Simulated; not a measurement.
# Au8In4Rb2, LDA: a self-consistent calculation at fixed positions

Program: an electronic-structure code (development build), plane waves with its own PAW datasets. The cell is strained, with displaced atoms. It was generated, and needn't be a real material.

## Input

Lengths are in Å, energies in eV and positions fractional. Keys for the starting density, mixing and convergence are left out.

```yaml
crystal:
  lattice:
    - [-4.421524, 4.428574, 4.176393]
    - [4.414991, -4.393052, 4.131484]
    - [4.438139, 4.409667, -4.138461]
  atoms:
    - { symbol: Au, position: [0.949239, 0.469562, 0.821639] }
    - { symbol: Au, position: [0.482351, 0.702467, 0.524359] }
    - { symbol: Au, position: [0.641212, 0.172365, 0.250044] }
    - { symbol: Au, position: [0.214058, 0.003206, 0.523565] }
    - { symbol: Au, position: [0.480666, 0.312819, 0.519577] }
    - { symbol: Au, position: [0.004279, 0.500473, 0.16579] }
    - { symbol: Au, position: [0.799505, 0.966587, 0.438975] }
    - { symbol: Au, position: [0.376238, 0.884245, 0.800769] }
    - { symbol: In, position: [0.655905, 0.105668, 0.752667] }
    - { symbol: In, position: [0.142688, 0.341404, 0.465475] }
    - { symbol: In, position: [0.325822, 0.859863, 0.187021] }
    - { symbol: In, position: [0.887366, 0.616443, 0.482654] }
    - { symbol: Rb, position: [0.258158, 0.253682, 0.951434] }
    - { symbol: Rb, position: [0.775775, 0.757339, 0.038032] }
kpoints:
  mp_grid: { grid: [3, 3, 3], shift: [0.5, 0.0, 0.0] }
magnetization:
  spin_polarized: false
scf:
  occupations: { method: fermi_dirac, width: 0.0117 }
  lower_state_search: "off"
hamiltonian:
  pseudopotentials: { kind: paw }
  xc: lda
basis:
  ecutwfc: 420
```

## Result

- Free energy: -131089.2014 eV per cell, -9363.5144 eV per atom (its zero depends on the PAW datasets)
- Energy extrapolated to zero smearing: -131089.2011 eV per cell
- Valence electrons: 222
- k-points at the start of the run: 14
- Spin: not polarised

Electrons near each atom are the smooth valence density's integral over a sphere (radii in Å: Au 1.40, In 1.40, Rb 1.40). The spheres may overlap, only waves up to 11 Å⁻¹ are summed, and the values aren't ionic charges.

| Atom | Electrons |
|---|---|
| Au 1 | 18.03 |
| Au 2 | 17.97 |
| Au 3 | 18.02 |
| Au 4 | 18.09 |
| Au 5 | 18.04 |
| Au 6 | 18.01 |
| Au 7 | 17.88 |
| Au 8 | 18.09 |
| In 9 | 11.94 |
| In 10 | 11.56 |
| In 11 | 11.67 |
| In 12 | 11.49 |
| Rb 13 | 7.50 |
| Rb 14 | 7.54 |

Long-wave Fourier components of the smooth valence density, as its integral over the cell times exp(-iG·r), in electrons:

| h k l | d, Å | Re | Im |
|---|---|---|---|
| 0 0 1 | 6.266 | -48.3 | -1.71 |
| 1 -1 0 | 6.243 | -48.1 | -6.14 |
| 1 0 0 | 6.079 | -9.40 | -0.35 |
| 1 0 -1 | 6.063 | 7.29 | 12.4 |
| 0 1 0 | 6.053 | 10.6 | -3.25 |
| 0 1 -1 | 6.027 | -10.8 | 1.00 |
| 1 -1 -1 | 4.426 | -35.9 | 0.26 |
| 1 -1 1 | 4.419 | -31.7 | -2.68 |
| 1 1 -1 | 4.154 | -42.7 | -4.15 |
| 1 0 1 | 3.584 | 25.9 | -7.73 |
| 0 1 1 | 3.581 | -16.5 | 5.03 |
| 2 -1 0 | 3.577 | -17.7 | -7.00 |
| 2 -1 -1 | 3.576 | -2.56 | 10.6 |
| 1 0 -2 | 3.574 | 11.8 | -21.4 |

This state isn't known to be the ground state.
